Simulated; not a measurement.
# Mo2Ga2O8, r2SCAN with spin-orbit coupling: a self-consistent calculation at fixed positions

Program: an electronic-structure code (development build), plane waves with its own PAW datasets. The cell is a known structure type with other elements put in, then strained and with its atoms displaced. It was generated, and needn't be a real material.

## Input

Lengths are in Å, energies in eV and positions fractional. Keys for the starting density, mixing and convergence are left out.

```yaml
crystal:
  lattice:
    - [4.831993, 0.02911, -0.020076]
    - [0.035522, 5.86722, -0.04501]
    - [-0.06753, -0.03919, 5.1022]
  atoms:
    - { symbol: Mo, position: [0.981058, 0.21012, 0.221217] }
    - { symbol: Mo, position: [0.993826, 0.817428, 0.75129] }
    - { symbol: Ga, position: [0.486369, 0.683891, 0.267275] }
    - { symbol: Ga, position: [0.481347, 0.304787, 0.731278] }
    - { symbol: O, position: [0.192887, 0.882053, 0.049473] }
    - { symbol: O, position: [0.798203, 0.904734, 0.446992] }
    - { symbol: O, position: [0.78063, 0.096857, 0.96406] }
    - { symbol: O, position: [0.185806, 0.09276, 0.564591] }
    - { symbol: O, position: [0.276699, 0.39888, 0.130675] }
    - { symbol: O, position: [0.774665, 0.36269, 0.460542] }
    - { symbol: O, position: [0.707774, 0.635602, 0.912923] }
    - { symbol: O, position: [0.269121, 0.590539, 0.626343] }
kpoints:
  mp_grid: { grid: [4, 3, 4], shift: [0.0, 0.5, 0.5] }
magnetization:
  noncollinear: true
  spin_orbit: true
scf:
  occupations: { method: methfessel_paxton, width: 0.0725 }
hamiltonian:
  pseudopotentials: { kind: paw_fr }
  xc: r2scan
basis:
  ecutwfc: 500
```

## Result

- Free energy: -22047.1003 eV per cell, -1837.2584 eV per atom (its zero depends on the PAW datasets)
- Energy extrapolated to zero smearing: -22047.1009 eV per cell
- Valence electrons: 102
- k-points at the start of the run: 24
- Spin: spinor wavefunctions, with every site's spin moment under 0.01 μB

Electrons near each atom are the smooth valence density's integral over a sphere (radii in Å: Mo 1.40, Ga 1.40, O 0.95). The spheres may overlap, only waves up to 11 Å⁻¹ are summed, and the values aren't ionic charges.

| Atom | Electrons |
|---|---|
| Mo 1 | 13.58 |
| Mo 2 | 13.36 |
| Ga 3 | 11.83 |
| Ga 4 | 11.94 |
| O 5 | 5.77 |
| O 6 | 5.72 |
| O 7 | 5.83 |
| O 8 | 5.69 |
| O 9 | 5.70 |
| O 10 | 5.74 |
| O 11 | 5.64 |
| O 12 | 5.68 |

Long-wave Fourier components of the smooth valence density, as its integral over the cell times exp(-iG·r), in electrons:

| h k l | d, Å | Re | Im |
|---|---|---|---|
| 0 1 0 | 5.866 | 0.55 | -0.55 |
| 0 0 1 | 5.101 | -0.91 | 1.52 |
| 1 0 0 | 4.831 | 4.01 | -0.29 |
| 0 1 -1 | 3.879 | 3.71 | 0.70 |
| 0 1 1 | 3.821 | -0.50 | 3.23 |
| 1 1 0 | 3.751 | 20.6 | 2.30 |
| 1 -1 0 | 3.708 | 18.6 | 4.79 |
| 1 0 -1 | 3.538 | 0.70 | 0.41 |
| 1 0 1 | 3.478 | 1.70 | -0.54 |
| 1 1 -1 | 3.056 | 27.5 | 1.16 |
| 1 -1 -1 | 3.004 | -29.8 | -2.34 |
| 1 -1 1 | 2.994 | 29.9 | 3.99 |
| 1 1 1 | 2.989 | -26.3 | -0.84 |
| 0 2 0 | 2.933 | -16.9 | 1.51 |

A later search on this cell and these settings reached a state 11 meV per atom lower, so the state above isn't the ground state.
